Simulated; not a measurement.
# NbO6GdBa2F, r2SCAN: a self-consistent calculation at fixed positions

Program: an electronic-structure code (development build), plane waves with its own PAW datasets. The cell is a crystal's, with a point defect. It was generated, and needn't be a real material.

## Input

Lengths are in Å, energies in eV and positions fractional. Keys for the starting density, mixing and convergence are left out.

```yaml
crystal:
  lattice:
    - [0.0076, 6.165356, -0.001249]
    - [6.17034, 0.0076, 0.002988]
    - [3.086848, 3.087365, -4.381861]
  atoms:
    - { symbol: Nb, position: [0.504542, 0.51163, 0.988457] }
    - { symbol: O, position: [0.274538, 0.259894, 0.479164] }
    - { symbol: O, position: [0.743332, 0.729392, 0.535619] }
    - { symbol: Gd, position: [0.995614, 0.002714, 0.002334] }
    - { symbol: O, position: [0.310341, 0.237016, 0.001975] }
    - { symbol: O, position: [0.240544, 0.698699, 0.002648] }
    - { symbol: O, position: [0.691547, 0.738397, 0.001232] }
    - { symbol: O, position: [0.747621, 0.315103, 0.006029] }
    - { symbol: Ba, position: [0.76255, 0.26385, 0.477355] }
    - { symbol: Ba, position: [0.237893, 0.747064, 0.497549] }
    - { symbol: F, position: [0.340835, 0.350438, 0.749395] }
kpoints:
  mp_grid: { grid: [4, 4, 4], shift: [0.0, 0.0, 0.0] }
magnetization:
  spin_polarized: false
scf:
  occupations: { method: fermi_dirac }
  lower_state_search: standard
hamiltonian:
  pseudopotentials: { kind: paw }
  xc: r2scan
total_charge: 1
basis:
  ecutwfc: 500
```

## Result

- Free energy: -30072.4813 eV per cell, -2733.8619 eV per atom (its zero depends on the PAW datasets)
- Energy extrapolated to zero smearing: -30072.3993 eV per cell
- Valence electrons: 93
- k-points at the start of the run: 36
- Spin: not polarised

Electrons near each atom are the smooth valence density's integral over a sphere (radii in Å: Nb 1.40, O 0.95, Gd 1.40, Ba 1.40, F 0.96). The spheres may overlap, only waves up to 11 Å⁻¹ are summed, and the values aren't ionic charges.

| Atom | Electrons |
|---|---|
| Nb 1 | 12.05 |
| O 2 | 5.65 |
| O 3 | 5.69 |
| Gd 4 | 15.77 |
| O 5 | 6.16 |
| O 6 | 5.69 |
| O 7 | 5.73 |
| O 8 | 5.71 |
| Ba 9 | 7.30 |
| Ba 10 | 7.30 |
| F 11 | 7.14 |

Long-wave Fourier components of the smooth valence density, as its integral over the cell times exp(-iG·r), in electrons:

| h k l | d, Å | Re | Im |
|---|---|---|---|
| 0 1 0 | 5.048 | -4.88 | -4.19 |
| 1 0 1 | 5.044 | 5.08 | -3.15 |
| 0 1 1 | 5.043 | 4.42 | -3.52 |
| 1 0 0 | 5.042 | -2.70 | -4.30 |
| 0 0 1 | 4.383 | 21.6 | 5.69 |
| 1 1 1 | 4.367 | 16.4 | -4.81 |
| 1 -1 0 | 4.356 | 27.3 | -1.54 |
| 1 1 0 | 3.094 | 13.7 | 3.55 |
| 1 1 2 | 3.093 | 17.6 | -3.90 |
| 1 -1 1 | 3.091 | 14.7 | 7.26 |
| 1 -1 -1 | 3.088 | 15.5 | -6.29 |
| 0 2 1 | 3.085 | 13.1 | -2.97 |
| 2 0 1 | 3.083 | 13.0 | -3.10 |
| 0 1 -1 | 2.642 | -0.19 | 4.03 |

This state isn't known to be the ground state.
